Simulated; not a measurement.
# Be2Li2P2, Hartree-Fock: a self-consistent calculation at fixed positions

Program: an electronic-structure code (development build), plane waves with its own PAW datasets. The cell is strained, with displaced atoms. It was generated, and needn't be a real material.

## Input

Lengths are in Å, energies in eV and positions fractional. Keys for the starting density, mixing and convergence are left out.

```yaml
crystal:
  lattice:
    - [3.661594, 0.032571, -0.011826]
    - [0.032571, 3.660773, 0.030382]
    - [-0.019723, 0.050667, 6.076741]
  atoms:
    - { symbol: Be, position: [0.011082, 0.04761, 0.989997] }
    - { symbol: Be, position: [0.559177, 0.520858, 0.043518] }
    - { symbol: Li, position: [0.49336, 0.042232, 0.664666] }
    - { symbol: Li, position: [0.932625, 0.48833, 0.323221] }
    - { symbol: P, position: [0.531596, 0.016131, 0.182826] }
    - { symbol: P, position: [0.973147, 0.512653, 0.794726] }
kpoints:
  mp_grid: { grid: [3, 3, 2], shift: [0, 0, 0] }
magnetization:
  spin_polarized: false
scf:
  occupations: { method: fermi_dirac }
hamiltonian:
  pseudopotentials: { kind: paw }
  xc: hf
basis:
  ecutwfc: 420
```

## Result

The hybrid ran on the mesh above. Its free energy and density were then corrected to a 5×5×3 mesh, by adding the change that a PBE run showed between the two meshes.

- Free energy: -2073.8418 eV per cell, -345.6403 eV per atom (its zero depends on the PAW datasets)
- Valence electrons: 20
- k-points at the start of the run: 10
- Spin: not polarised

Electrons near each atom are the smooth valence density's integral over a sphere (radii in Å: Be 1.31, Li 1.40, P 1.39). The spheres may overlap, only waves up to 11 Å⁻¹ are summed, and the values aren't ionic charges.

| Atom | Electrons |
|---|---|
| Be 1 | 2.38 |
| Be 2 | 2.49 |
| Li 3 | 2.62 |
| Li 4 | 2.77 |
| P 5 | 5.07 |
| P 6 | 4.85 |

Long-wave Fourier components of the smooth valence density, as the integral over the cell of the density times exp(-iG·r), in electrons:

| h k l | d, Å | Re | Im |
|---|---|---|---|
| 0 0 1 | 6.076 | 3.20 | -0.10 |
| 1 0 0 | 3.661 | -0.13 | 2.06 |
| 0 1 0 | 3.660 | -0.10 | -0.91 |
| 0 1 1 | 3.159 | 0.15 | -0.41 |
| 1 0 -1 | 3.145 | -0.90 | -0.78 |
| 1 0 1 | 3.127 | 0.93 | 1.05 |
| 0 1 -1 | 3.112 | 0.18 | 0.61 |
| 0 0 2 | 3.038 | -3.87 | -0.74 |
| 1 1 0 | 2.612 | -5.06 | -0.55 |
| 1 -1 0 | 2.566 | -4.95 | -1.29 |
| 1 1 1 | 2.406 | 0.57 | -0.17 |
| 1 1 -1 | 2.393 | 1.89 | 0.17 |
| 1 -1 -1 | 2.377 | 1.07 | 0.46 |
| 0 1 2 | 2.357 | 0.04 | -3.44 |

This state isn't known to be the ground state.
